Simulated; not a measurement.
# Sr2F2Cl2, a composed functional: a self-consistent calculation at fixed positions

Program: an electronic-structure code (development build), plane waves with its own PAW datasets. The cell is strained, with displaced atoms. It was generated, and needn't be a real material.

## Input

Lengths are in Å, energies in eV and positions fractional. Keys for the starting density, mixing and convergence are left out.

```yaml
crystal:
  lattice:
    - [4.247353, 0.058533, 0.042126]
    - [0.058533, 4.068784, 0.054628]
    - [0.071041, 0.092124, 6.746361]
  atoms:
    - { symbol: Sr, position: [0.213464, 0.251226, 0.19398] }
    - { symbol: Sr, position: [0.724733, 0.742272, 0.785697] }
    - { symbol: F, position: [0.734059, 0.250418, 0.010408] }
    - { symbol: F, position: [0.249868, 0.736045, 0.001286] }
    - { symbol: Cl, position: [0.195532, 0.268651, 0.630522] }
    - { symbol: Cl, position: [0.725583, 0.736491, 0.353068] }
kpoints:
  mp_grid: { grid: [3, 3, 2], shift: [0, 0, 0] }
magnetization:
  spin_polarized: false
scf:
  occupations: { method: fermi_dirac }
hamiltonian:
  pseudopotentials: { kind: paw }
  xc: { preset: r2scan0, exx: 0.119 }
basis:
  ecutwfc: 500
```

## Result

The hybrid ran on the mesh above. Its free energy and density were then corrected to a 4×5×3 mesh, by adding the change that an r2SCAN run showed between the two meshes.

- Free energy: -10911.6516 eV per cell, -1818.6086 eV per atom (its zero depends on the PAW datasets)
- Valence electrons: 48
- k-points at the start of the run: 10
- Spin: not polarised

Electrons near each atom are the smooth valence density's integral over a sphere (radii in Å: Sr 1.40, F 0.96, Cl 1.28). The spheres may overlap, only waves up to 11 Å⁻¹ are summed, and the values aren't ionic charges.

| Atom | Electrons |
|---|---|
| Sr 1 | 8.04 |
| Sr 2 | 7.99 |
| F 3 | 6.77 |
| F 4 | 6.78 |
| Cl 5 | 6.29 |
| Cl 6 | 6.29 |

Long-wave Fourier components of the smooth valence density, as its integral over the cell times exp(-iG·r), in electrons:

| h k l | d, Å | Re | Im |
|---|---|---|---|
| 0 0 1 | 6.744 | 10.2 | -0.66 |
| 1 0 0 | 4.245 | 0.76 | 0.29 |
| 0 1 0 | 4.066 | -1.91 | -0.02 |
| 1 0 1 | 3.625 | -4.59 | -0.89 |
| 1 0 -1 | 3.561 | 2.60 | -0.13 |
| 0 1 1 | 3.524 | -4.29 | -0.67 |
| 0 1 -1 | 3.442 | 4.12 | -0.07 |
| 0 0 2 | 3.372 | 1.59 | -2.13 |
| 1 1 0 | 2.978 | -4.84 | -2.57 |
| 1 -1 0 | 2.897 | 4.30 | 3.19 |
| 1 1 1 | 2.759 | 12.1 | 1.04 |
| 1 1 -1 | 2.691 | 12.0 | 1.70 |
| 1 -1 -1 | 2.667 | -11.3 | -0.85 |
| 1 0 2 | 2.666 | -9.81 | -3.45 |

This state isn't known to be the ground state.
